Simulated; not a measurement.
# O4Na2V2, PBEsol: a self-consistent calculation at fixed positions

Program: an electronic-structure code (development build), plane waves with its own PAW datasets. The cell is a known structure type with other elements put in, at an estimated volume. It was generated, and needn't be a real material.

## Input

Lengths are in Å, energies in eV and positions fractional. Keys for the starting density, mixing and convergence are left out.

```yaml
crystal:
  lattice:
    - [4.711136, 0.0, 0.0]
    - [0.0, 2.816805, 0.0]
    - [0.0, 0.0, 6.232132]
  atoms:
    - { symbol: O, position: [0.25, 0.75, 0.875] }
    - { symbol: O, position: [0.75, 0.25, 0.125] }
    - { symbol: Na, position: [0.25, 0.25, 0.125] }
    - { symbol: Na, position: [0.75, 0.75, 0.875] }
    - { symbol: V, position: [0.25, 0.25, 0.625], spin: 2, spin_axis: [1.0, 0.0, 0.0] }
    - { symbol: V, position: [0.75, 0.75, 0.375], spin: 2, spin_axis: [-0.5, 0.86602, 0.0] }
    - { symbol: O, position: [0.25, 0.75, 0.375] }
    - { symbol: O, position: [0.75, 0.25, 0.625] }
kpoints:
  mp_grid: { grid: [4, 6, 3], shift: [0.0, 0.0, 0.5] }
magnetization:
  noncollinear: true
  spin_orbit: false
scf:
  occupations: { method: gaussian, width: 0.0224 }
hamiltonian:
  pseudopotentials: { kind: paw }
  xc: pbesol
basis:
  ecutwfc: 420
```

## Result

- Free energy: -10969.3014 eV per cell, -1371.1627 eV per atom (its zero depends on the PAW datasets)
- Energy extrapolated to zero smearing: -10969.3013 eV per cell
- Valence electrons: 68
- k-points at the start of the run: 24
- Spin: spinor wavefunctions
- Total spin moment of the cell: about (0.0, 0.0, 0.0) μB

Electrons near each atom are the smooth valence density's integral over a sphere (radii in Å: O 0.95, Na 1.40, V 1.40). The spheres may overlap, only waves up to 11 Å⁻¹ are summed, and the values aren't ionic charges. The spin moments are the program's own, under a smooth weight round each atom that overlaps its neighbours', so an atom can show some of a neighbour's spin and they needn't add up to the total.

| Atom | Electrons | Spin moment (x, y, z), μB |
|---|---|---|
| O 1 | 5.62 | 0.07, -0.04, 0.00 |
| O 2 | 5.62 | -0.07, 0.04, 0.00 |
| Na 3 | 9.05 | 0.00, 0.00, 0.00 |
| Na 4 | 9.05 | 0.00, 0.00, 0.00 |
| V 5 | 12.24 | 1.31, -0.76, 0.00 |
| V 6 | 12.24 | -1.31, 0.75, 0.00 |
| O 7 | 5.64 | 0.06, -0.04, 0.00 |
| O 8 | 5.64 | -0.06, 0.04, 0.00 |

Long-wave Fourier components of the smooth valence density, as the integral over the cell of the density times exp(-iG·r), in electrons:

| h k l | d, Å | Re | Im |
|---|---|---|---|
| 0 0 1 | 6.232 | -4.38 | 0.00 |
| 1 0 1 | 3.758 | 3.14 | 0.00 |
| 1 0 -1 | 3.758 | -3.14 | 0.00 |
| 1 0 2 | 2.599 | -11.2 | 0.00 |
| 1 0 -2 | 2.599 | 11.2 | 0.00 |
| 0 1 1 | 2.567 | 1.40 | 0.00 |
| 0 1 -1 | 2.567 | -1.40 | 0.00 |
| 1 1 0 | 2.418 | -10.9 | 0.00 |
| 1 -1 0 | 2.418 | 10.9 | 0.00 |
| 2 0 0 | 2.356 | -40.2 | 0.00 |
| 1 1 1 | 2.254 | 1.02 | 0.00 |
| 1 1 -1 | 2.254 | 1.02 | 0.00 |
| 1 -1 1 | 2.254 | -1.02 | 0.00 |
| 1 -1 -1 | 2.254 | -1.02 | 0.00 |

This state isn't known to be the ground state.
